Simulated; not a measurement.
# CoSn2, r2SCAN: a self-consistent calculation at fixed positions

Program: an electronic-structure code (development build), plane waves with its own PAW datasets. The cell is a known structure type with other elements put in, at an estimated volume. It was generated, and needn't be a real material.

## Input

Lengths are in Å, energies in eV and positions fractional. Keys for the starting density, mixing and convergence are left out.

```yaml
crystal:
  lattice:
    - [0.01415724, -1.8460904, 2.99490801]
    - [1.00981691, -1.54548343, -2.99490801]
    - [5.11889031, 1.54548343, 2.99490801]
  atoms:
    - { symbol: Co, position: [0.0, 0.0, 0.0] }
    - { symbol: Sn, position: [0.75, 0.25, 0.75] }
    - { symbol: Sn, position: [0.25, 0.75, 0.25] }
kpoints:
  mp_grid: { grid: [6, 6, 3], shift: [0.5, 0.5, 0.5] }
magnetization:
  spin_polarized: false
scf:
  occupations: { method: fermi_dirac, width: 0.014 }
  lower_state_search: "off"
hamiltonian:
  pseudopotentials: { kind: paw }
  xc: r2scan
basis:
  ecutwfc: 500
```

## Result

- Free energy: -17207.3516 eV per cell, -5735.7839 eV per atom (its zero depends on the PAW datasets)
- Energy extrapolated to zero smearing: -17207.3510 eV per cell
- Valence electrons: 45
- k-points at the start of the run: 33
- Spin: not polarised

Electrons near each atom are the smooth valence density's integral over a sphere (radii in Å: Co 1.39, Sn 1.40). The spheres may overlap, only waves up to 11 Å⁻¹ are summed, and the values aren't ionic charges.

| Atom | Electrons |
|---|---|
| Co 1 | 17.12 |
| Sn 2 | 12.32 |
| Sn 3 | 12.32 |

Long-wave Fourier components of the smooth valence density, as the integral over the cell of the density times exp(-iG·r), in electrons:

| h k l | d, Å | Re | Im |
|---|---|---|---|
| 0 0 1 | 5.781 | 15.6 | 0.00 |
| 0 1 0 | 3.014 | 12.8 | 0.00 |
| 1 0 0 | 3.014 | 12.8 | 0.00 |
| 1 -1 1 | 2.995 | 12.7 | 0.00 |
| 0 0 2 | 2.890 | -3.33 | 0.00 |
| 0 1 -1 | 2.887 | -3.28 | 0.00 |
| 1 0 1 | 2.887 | -3.28 | 0.00 |
| 1 -1 0 | 2.867 | -3.24 | 0.00 |
| 0 1 1 | 2.500 | 25.0 | 0.00 |
| 1 0 -1 | 2.500 | 25.0 | 0.00 |
| 1 -1 2 | 2.491 | 24.9 | 0.00 |
| 0 1 -2 | 2.296 | 10.7 | 0.00 |
| 1 0 2 | 2.296 | 10.7 | 0.00 |
| 1 -1 -1 | 2.284 | 10.6 | 0.00 |

This state isn't known to be the ground state. Spin polarisation was switched off, and a magnetic state may lie much lower.
